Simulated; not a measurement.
# Br4Zn8N4, r2SCAN: a self-consistent calculation at fixed positions

Program: an electronic-structure code (development build), plane waves with its own PAW datasets. The cell is strained, with displaced atoms. It was generated, and needn't be a real material.

## Input

Lengths are in Å, energies in eV and positions fractional. Keys for the starting density, mixing and convergence are left out.

```yaml
crystal:
  lattice:
    - [6.349365, 0.135067, 0.044549]
    - [0.166067, 7.492364, -0.074738]
    - [0.043632, -0.059537, 6.024069]
  atoms:
    - { symbol: Br, position: [0.368186, 0.356129, 0.366049] }
    - { symbol: Br, position: [0.594096, 0.591539, 0.852699] }
    - { symbol: Br, position: [0.08159, 0.880986, 0.867549] }
    - { symbol: Br, position: [0.927309, 0.114163, 0.364916] }
    - { symbol: Zn, position: [0.636982, 0.702347, 0.332771] }
    - { symbol: Zn, position: [0.383221, 0.311933, 0.81475] }
    - { symbol: Zn, position: [0.900813, 0.216714, 0.841472] }
    - { symbol: Zn, position: [0.106215, 0.800518, 0.326101] }
    - { symbol: Zn, position: [0.494337, 0.961342, 0.639683] }
    - { symbol: Zn, position: [0.541668, 0.034133, 0.129759] }
    - { symbol: Zn, position: [0.009757, 0.462585, 0.158654] }
    - { symbol: Zn, position: [0.968214, 0.51547, 0.655065] }
    - { symbol: "N", position: [0.421992, 0.876126, 0.345654] }
    - { symbol: "N", position: [0.583163, 0.111545, 0.883901] }
    - { symbol: "N", position: [0.064802, 0.361575, 0.868972] }
    - { symbol: "N", position: [0.932143, 0.632567, 0.356926] }
kpoints:
  mp_grid: { grid: [3, 3, 3], shift: [0.5, 0.0, 0.0] }
magnetization:
  spin_polarized: false
scf:
  occupations: { method: fermi_dirac }
  lower_state_search: "off"
hamiltonian:
  pseudopotentials: { kind: paw }
  xc: r2scan
basis:
  ecutwfc: 500
```

## Result

- Free energy: -39320.1613 eV per cell, -2457.5101 eV per atom (its zero depends on the PAW datasets)
- Energy extrapolated to zero smearing: -39320.1613 eV per cell
- Valence electrons: 144
- k-points at the start of the run: 14
- Spin: not polarised

Electrons near each atom are the smooth valence density's integral over a sphere (radii in Å: Br 1.40, Zn 1.40, N 1.02). The spheres may overlap, only waves up to 11 Å⁻¹ are summed, and the values aren't ionic charges.

| Atom | Electrons |
|---|---|
| Br 1 | 6.14 |
| Br 2 | 6.15 |
| Br 3 | 6.11 |
| Br 4 | 6.13 |
| Zn 5 | 11.67 |
| Zn 6 | 11.37 |
| Zn 7 | 12.37 |
| Zn 8 | 11.78 |
| Zn 9 | 11.47 |
| Zn 10 | 12.25 |
| Zn 11 | 11.90 |
| Zn 12 | 11.63 |
| N 13 | 4.92 |
| N 14 | 5.10 |
| N 15 | 5.32 |
| N 16 | 5.15 |

Long-wave Fourier components of the smooth valence density, as its integral over the cell times exp(-iG·r), in electrons:

| h k l | d, Å | Re | Im |
|---|---|---|---|
| 0 1 0 | 7.486 | -0.90 | -2.36 |
| 1 0 0 | 6.344 | 4.23 | 3.31 |
| 0 0 1 | 6.023 | 0.94 | -0.40 |
| 1 1 0 | 4.948 | -31.8 | -1.22 |
| 0 1 -1 | 4.740 | -26.4 | -19.8 |
| 1 -1 0 | 4.739 | -26.4 | 1.83 |
| 0 1 1 | 4.647 | 27.6 | -25.5 |
| 1 0 1 | 4.401 | 0.56 | -0.99 |
| 1 0 -1 | 4.336 | -0.29 | 4.14 |
| 1 1 -1 | 3.826 | 1.87 | 3.50 |
| 1 1 1 | 3.820 | 3.38 | 6.64 |
| 1 -1 1 | 3.768 | -6.78 | 6.71 |
| 0 2 0 | 3.743 | 5.01 | 6.21 |
| 1 -1 -1 | 3.682 | 0.52 | 5.80 |

This state isn't known to be the ground state.
